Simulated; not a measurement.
# MnSr2O2H4, r2SCAN: a self-consistent calculation at fixed positions

Program: an electronic-structure code (development build), plane waves with its own PAW datasets. The cell is a known structure type with other elements put in, at an estimated volume. It was generated, and needn't be a real material.

## Input

Lengths are in Å, energies in eV and positions fractional. Keys for the starting density, mixing and convergence are left out.

```yaml
crystal:
  lattice:
    - [3.862058, 4.587139, 0.0]
    - [3.862058, -4.587139, 0.0]
    - [0.580054, 0.0, -3.80401]
  atoms:
    - { symbol: Mn, position: [0.0, 0.0, 0.0] }
    - { symbol: Sr, position: [0.24089, 0.24089, 0.4415] }
    - { symbol: Sr, position: [0.75911, 0.75911, 0.5585] }
    - { symbol: O, position: [0.24432, 0.75568, 0.0] }
    - { symbol: O, position: [0.75568, 0.24432, 0.0] }
    - { symbol: H, position: [0.408189, 0.786764, 0.889308] }
    - { symbol: H, position: [0.213236, 0.591811, 0.110692] }
    - { symbol: H, position: [0.591811, 0.213236, 0.110692] }
    - { symbol: H, position: [0.786764, 0.408189, 0.889308] }
kpoints:
  mp_grid: { grid: [3, 3, 5], shift: [0.0, 0.0, 0.0] }
magnetization:
  spin_polarized: false
scf:
  occupations: { method: tetrahedron }
  lower_state_search: "off"
hamiltonian:
  pseudopotentials: { kind: paw }
  xc: r2scan
basis:
  ecutwfc: 500
```

## Result

- Free energy: -12207.7364 eV per cell, -1356.4152 eV per atom (its zero depends on the PAW datasets)
- Valence electrons: 51
- k-points at the start of the run: 16
- Spin: not polarised

Electrons near each atom are the smooth valence density's integral over a sphere (radii in Å: Mn 1.40, Sr 1.40, O 0.95, H 0.66). The spheres may overlap, only waves up to 11 Å⁻¹ are summed, and the values aren't ionic charges.

| Atom | Electrons |
|---|---|
| Mn 1 | 14.59 |
| Sr 2 | 8.26 |
| Sr 3 | 8.26 |
| O 4 | 5.91 |
| O 5 | 5.91 |
| H 6 | 0.96 |
| H 7 | 0.96 |
| H 8 | 0.96 |
| H 9 | 0.96 |

Long-wave Fourier components of the smooth valence density, as its integral over the cell times exp(-iG·r), in electrons:

| h k l | d, Å | Re | Im |
|---|---|---|---|
| 0 1 0 | 5.869 | 14.0 | 0.00 |
| 1 0 0 | 5.869 | 14.0 | 0.00 |
| 1 -1 0 | 4.587 | 14.0 | 0.00 |
| 1 1 0 | 3.818 | 11.1 | 0.00 |
| 0 0 1 | 3.804 | 13.1 | 0.00 |
| 0 1 1 | 3.376 | 6.27 | 0.00 |
| 1 0 1 | 3.376 | 6.27 | 0.00 |
| 0 1 -1 | 3.036 | 13.4 | 0.00 |
| 1 0 -1 | 3.036 | 13.4 | 0.00 |
| 0 2 0 | 2.934 | -8.03 | 0.00 |
| 2 0 0 | 2.934 | -8.03 | 0.00 |
| 1 -1 1 | 2.928 | -7.90 | 0.00 |
| 1 -1 -1 | 2.928 | -7.90 | 0.00 |
| 1 1 1 | 2.924 | 28.4 | 0.00 |

This state isn't known to be the ground state.
